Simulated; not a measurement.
# NiAg2S2, a composed functional: a self-consistent calculation at fixed positions

Program: an electronic-structure code (development build), plane waves with its own PAW datasets. The cell is a known structure type with other elements put in, at an estimated volume. It was generated, and needn't be a real material.

## Input

Lengths are in Å, energies in eV and positions fractional. Keys for the starting density, mixing and convergence are left out.

```yaml
crystal:
  lattice:
    - [3.28062298, 0.0, 0.0]
    - [-1.64031149, 2.84110566, 0.0]
    - [-1.64031149, 0.94703556, 9.0017719]
  atoms:
    - { symbol: Ni, position: [0.0, 0.0, 0.0], spin: 2.0 }
    - { symbol: Ag, position: [0.21395, 0.78605, 0.64185] }
    - { symbol: Ag, position: [0.78605, 0.21395, 0.35815] }
    - { symbol: S, position: [0.37589, 0.62411, 0.12767] }
    - { symbol: S, position: [0.62411, 0.37589, 0.87233] }
kpoints:
  mp_grid: { grid: [6, 6, 2], shift: [0, 0, 0] }
magnetization:
  spin_polarized: true
scf:
  occupations: { method: gaussian, width: 0.0265 }
hamiltonian:
  pseudopotentials: { kind: paw }
  xc: { exchange: pbe, correlation: pbe, exx: { coeff: 0.275 } }
basis:
  ecutwfc: 420
```

## Result

- Free energy: -22830.5296 eV per cell, -4566.1059 eV per atom (its zero depends on the PAW datasets)
- Energy extrapolated to zero smearing: -22830.5295 eV per cell
- Valence electrons: 68
- k-points at the start of the run: 26
- Spin: collinear
- Total spin moment of the cell: about 0.9 μB

Electrons near each atom are the smooth valence density's integral over a sphere (radii in Å: Ni 1.38, Ag 1.40, S 1.32). The spheres may overlap, only waves up to 11 Å⁻¹ are summed, and the values aren't ionic charges. The spin moments are the program's own, from other spheres that don't overlap.

| Atom | Electrons | Spin moment, μB |
|---|---|---|
| Ni 1 | 18.48 | 0.99 |
| Ag 2 | 17.91 | 0.01 |
| Ag 3 | 17.91 | 0.01 |
| S 4 | 5.55 | -0.05 |
| S 5 | 5.55 | -0.05 |

Long-wave Fourier components of the smooth valence density, as its integral over the cell times exp(-iG·r), in electrons:

| h k l | d, Å | Re | Im |
|---|---|---|---|
| 0 0 1 | 9.002 | 2.26 | 0.00 |
| 0 0 2 | 4.501 | 8.84 | 0.00 |
| 0 0 3 | 3.001 | 32.2 | 0.00 |
| 0 1 0 | 2.825 | 15.3 | 0.00 |
| 1 -1 -1 | 2.825 | 15.3 | 0.00 |
| 1 0 0 | 2.825 | 15.3 | 0.00 |
| 0 1 1 | 2.780 | -8.34 | 0.00 |
| 1 0 -1 | 2.780 | -8.34 | 0.00 |
| 1 -1 0 | 2.780 | -8.34 | 0.00 |
| 0 1 -1 | 2.619 | 22.7 | 0.00 |
| 1 0 1 | 2.619 | 22.7 | 0.00 |
| 1 -1 -2 | 2.619 | 22.7 | 0.00 |
| 0 1 2 | 2.514 | 34.8 | 0.00 |
| 1 0 -2 | 2.514 | 34.8 | 0.00 |

This state isn't known to be the ground state.
